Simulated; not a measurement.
# H4S2Be, a composed functional: a self-consistent calculation at fixed positions

Program: an electronic-structure code (development build), plane waves with its own PAW datasets. The cell is a crystal's, with a point defect. It was generated, and needn't be a real material.

## Input

Lengths are in Å, energies in eV and positions fractional. Keys for the starting density, mixing and convergence are left out.

```yaml
crystal:
  lattice:
    - [-3.042837, 0.058679, 3.025189]
    - [2.973265, 0.136056, 2.955618]
    - [0.077376, 6.132124, 0.194735]
  atoms:
    - { symbol: H, position: [1.1e-05, 0.552383, 0.23055] }
    - { symbol: H, position: [0.547681, 0.959683, 0.827446] }
    - { symbol: H, position: [0.943861, 0.534235, 0.772309] }
    - { symbol: H, position: [0.520088, 0.027956, 0.269686] }
    - { symbol: S, position: [0.012776, 0.982484, 0.014152] }
    - { symbol: S, position: [0.468806, 0.569985, 0.541219] }
    - { symbol: Be, position: [0.047875, 0.974173, 0.444658] }
kpoints:
  mp_grid: { grid: [4, 4, 3], shift: [0.0, 0.5, 0.0] }
magnetization:
  spin_polarized: false
scf:
  occupations: { method: fermi_dirac }
  lower_state_search: "off"
hamiltonian:
  pseudopotentials: { kind: paw }
  xc: { exchange: rpbe, correlation: pbe }
basis:
  ecutwfc: 420
```

## Result

- Free energy: -1958.9860 eV per cell, -279.8551 eV per atom (its zero depends on the PAW datasets)
- Energy extrapolated to zero smearing: -1958.9283 eV per cell
- Valence electrons: 18
- k-points at the start of the run: 24
- Spin: not polarised

Electrons near each atom are the smooth valence density's integral over a sphere (radii in Å: H 0.66, S 1.32, Be 1.31). The spheres may overlap, only waves up to 11 Å⁻¹ are summed, and the values aren't ionic charges.

| Atom | Electrons |
|---|---|
| H 1 | 0.45 |
| H 2 | 0.41 |
| H 3 | 0.43 |
| H 4 | 0.45 |
| S 5 | 4.84 |
| S 6 | 4.89 |
| Be 7 | 0.97 |

Long-wave Fourier components of the smooth valence density, as its integral over the cell times exp(-iG·r), in electrons:

| h k l | d, Å | Re | Im |
|---|---|---|---|
| 0 0 1 | 6.121 | -0.49 | 0.25 |
| 1 0 0 | 4.290 | 0.71 | -0.80 |
| 0 1 0 | 4.186 | 1.04 | 2.76 |
| 0 1 1 | 3.563 | 5.13 | -2.41 |
| 1 0 1 | 3.559 | 5.57 | -0.56 |
| 1 0 -1 | 3.468 | 5.87 | 1.84 |
| 0 1 -1 | 3.357 | 5.72 | 0.37 |
| 0 0 2 | 3.061 | 2.96 | -0.82 |
| 1 -1 0 | 3.007 | 2.58 | 0.57 |
| 1 1 0 | 2.985 | 2.95 | -0.23 |
| 1 1 1 | 2.754 | 0.15 | 0.86 |
| 1 -1 -1 | 2.728 | 0.64 | -1.69 |
| 1 -1 1 | 2.671 | -0.45 | -0.98 |
| 1 1 -1 | 2.617 | -0.76 | 0.30 |

This state isn't known to be the ground state.
